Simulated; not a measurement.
# Pd3Np, r2SCAN: a self-consistent calculation at fixed positions

Program: an electronic-structure code (development build), plane waves with its own PAW datasets. The cell matches entry 1522579 of the Crystallography Open Database, at 1.026 times its volume per atom.

## Input

Lengths are in Å, energies in eV and positions fractional. Keys for the starting density, mixing and convergence are left out.

```yaml
crystal:
  lattice:
    - [4.12970658, 0.0, 0.0]
    - [0.0, 4.12970658, 0.0]
    - [0.0, 0.0, 4.12970658]
  atoms:
    - { symbol: Pd, position: [0.0, 0.5, 0.5], spin: 1.0 }
    - { symbol: Pd, position: [0.5, 0.0, 0.5], spin: 1.0 }
    - { symbol: Pd, position: [0.5, 0.5, 0.0], spin: 1.0 }
    - { symbol: Np, position: [0.0, 0.0, 0.0], spin: 3.0 }
kpoints:
  mp_grid: { grid: [4, 4, 4], shift: [0.5, 0.5, 0.5] }
magnetization:
  spin_polarized: true
scf:
  occupations: { method: fermi_dirac }
hamiltonian:
  pseudopotentials: { kind: paw }
  xc: r2scan
basis:
  ecutwfc: 500
```

## Result

- Free energy: -35532.4191 eV per cell, -8883.1048 eV per atom (its zero depends on the PAW datasets)
- Energy extrapolated to zero smearing: -35532.3645 eV per cell
- Valence electrons: 69
- k-points at the start of the run: 32 (the crystal's symmetry wasn't imposed)
- Spin: collinear
- Total spin moment of the cell: about 3.5 μB

Electrons near each atom are the smooth valence density's integral over a sphere (radii in Å: Pd 1.40, Np 1.40). The spheres may overlap, only waves up to 11 Å⁻¹ are summed, and the values aren't ionic charges. The spin moments are the program's own, from other spheres that don't overlap.

| Atom | Electrons | Spin moment, μB |
|---|---|---|
| Pd 1 | 17.40 | -0.03 |
| Pd 2 | 17.40 | -0.03 |
| Pd 3 | 17.40 | -0.03 |
| Np 4 | 12.17 | 3.37 |

Long-wave Fourier components of the smooth valence density, as the integral over the cell of the density times exp(-iG·r), in electrons:

| h k l | d, Å | Re | Im |
|---|---|---|---|
| 0 0 1 | 4.130 | -4.90 | 0.00 |
| 0 1 0 | 4.130 | -4.90 | 0.00 |
| 1 0 0 | 4.130 | -4.90 | 0.00 |
| 0 1 1 | 2.920 | -5.14 | 0.00 |
| 0 1 -1 | 2.920 | -5.14 | 0.00 |
| 1 0 1 | 2.920 | -5.14 | 0.00 |
| 1 0 -1 | 2.920 | -5.14 | 0.00 |
| 1 1 0 | 2.920 | -5.14 | 0.00 |
| 1 -1 0 | 2.920 | -5.14 | 0.00 |
| 1 1 1 | 2.384 | 32.4 | 0.00 |
| 1 1 -1 | 2.384 | 32.4 | 0.00 |
| 1 -1 1 | 2.384 | 32.4 | 0.00 |
| 1 -1 -1 | 2.384 | 32.4 | 0.00 |
| 0 0 2 | 2.065 | 26.4 | 0.00 |

This state isn't known to be the ground state. An open f shell has many self-consistent states, and a run often ends in a higher one.
